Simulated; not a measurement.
# Pd2Co2O4, r2SCAN: a self-consistent calculation at fixed positions

Program: an electronic-structure code (development build), plane waves with its own PAW datasets. The cell matches entry 4515175 of the Crystallography Open Database, at 1.028 times its volume per atom.

## Input

Lengths are in Å, energies in eV and positions fractional. Keys for the starting density, mixing and convergence are left out.

```yaml
crystal:
  lattice:
    - [1.43579227, 0.82895429, 6.01569202]
    - [-2.87158453, 1.65790857, 12.03138405]
    - [0.0, -1.65790857, 6.01569202]
  atoms:
    - { symbol: Pd, position: [0.0, 0.0, 0.0] }
    - { symbol: Pd, position: [0.0, 0.5, 0.0] }
    - { symbol: Co, position: [0.5, 0.25, 0.5] }
    - { symbol: Co, position: [0.5, 0.75, 0.5] }
    - { symbol: O, position: [0.11215, 0.056075, 0.11215] }
    - { symbol: O, position: [0.11215, 0.556075, 0.11215] }
    - { symbol: O, position: [0.88785, 0.443925, 0.88785] }
    - { symbol: O, position: [0.88785, 0.943925, 0.88785] }
kpoints:
  mp_grid: { grid: [7, 4, 7], shift: [0.5, 0.0, 0.5] }
magnetization:
  spin_polarized: false
scf:
  occupations: { method: gaussian, width: 0.0857 }
hamiltonian:
  pseudopotentials: { kind: paw }
  xc: r2scan
basis:
  ecutwfc: 500
```

## Result

- Free energy: -26506.9306 eV per cell, -3313.3663 eV per atom (its zero depends on the PAW datasets)
- Energy extrapolated to zero smearing: -26506.9253 eV per cell
- Valence electrons: 94
- k-points at the start of the run: 60
- Spin: not polarised

Electrons near each atom are the smooth valence density's integral over a sphere (radii in Å: Pd 1.40, Co 1.39, O 0.95). The spheres may overlap, only waves up to 11 Å⁻¹ are summed, and the values aren't ionic charges.

| Atom | Electrons |
|---|---|
| Pd 1 | 17.32 |
| Pd 2 | 17.32 |
| Co 3 | 17.67 |
| Co 4 | 17.67 |
| O 5 | 5.74 |
| O 6 | 5.74 |
| O 7 | 5.74 |
| O 8 | 5.74 |

Long-wave Fourier components of the smooth valence density, as its integral over the cell times exp(-iG·r), in electrons:

| h k l | d, Å | Re | Im |
|---|---|---|---|
| 1 2 1 | 6.016 | -10.6 | 0.00 |
| 2 4 2 | 3.008 | 40.1 | 0.00 |
| 0 2 0 | 2.464 | 8.45 | 0.00 |
| 1 0 0 | 2.464 | 8.47 | 0.00 |
| 0 0 1 | 2.464 | 8.47 | 0.00 |
| 1 0 1 | 2.397 | 43.0 | 0.00 |
| 0 2 1 | 2.397 | 43.0 | 0.00 |
| 1 2 0 | 2.397 | 43.0 | 0.00 |
| 1 4 1 | 2.178 | 24.5 | 0.00 |
| 1 2 2 | 2.178 | 24.5 | 0.00 |
| 2 2 1 | 2.178 | 24.5 | 0.00 |
| 2 2 2 | 2.048 | -15.6 | 0.00 |
| 1 4 2 | 2.048 | -15.6 | 0.00 |
| 2 4 1 | 2.048 | -15.6 | 0.00 |

This state isn't known to be the ground state.
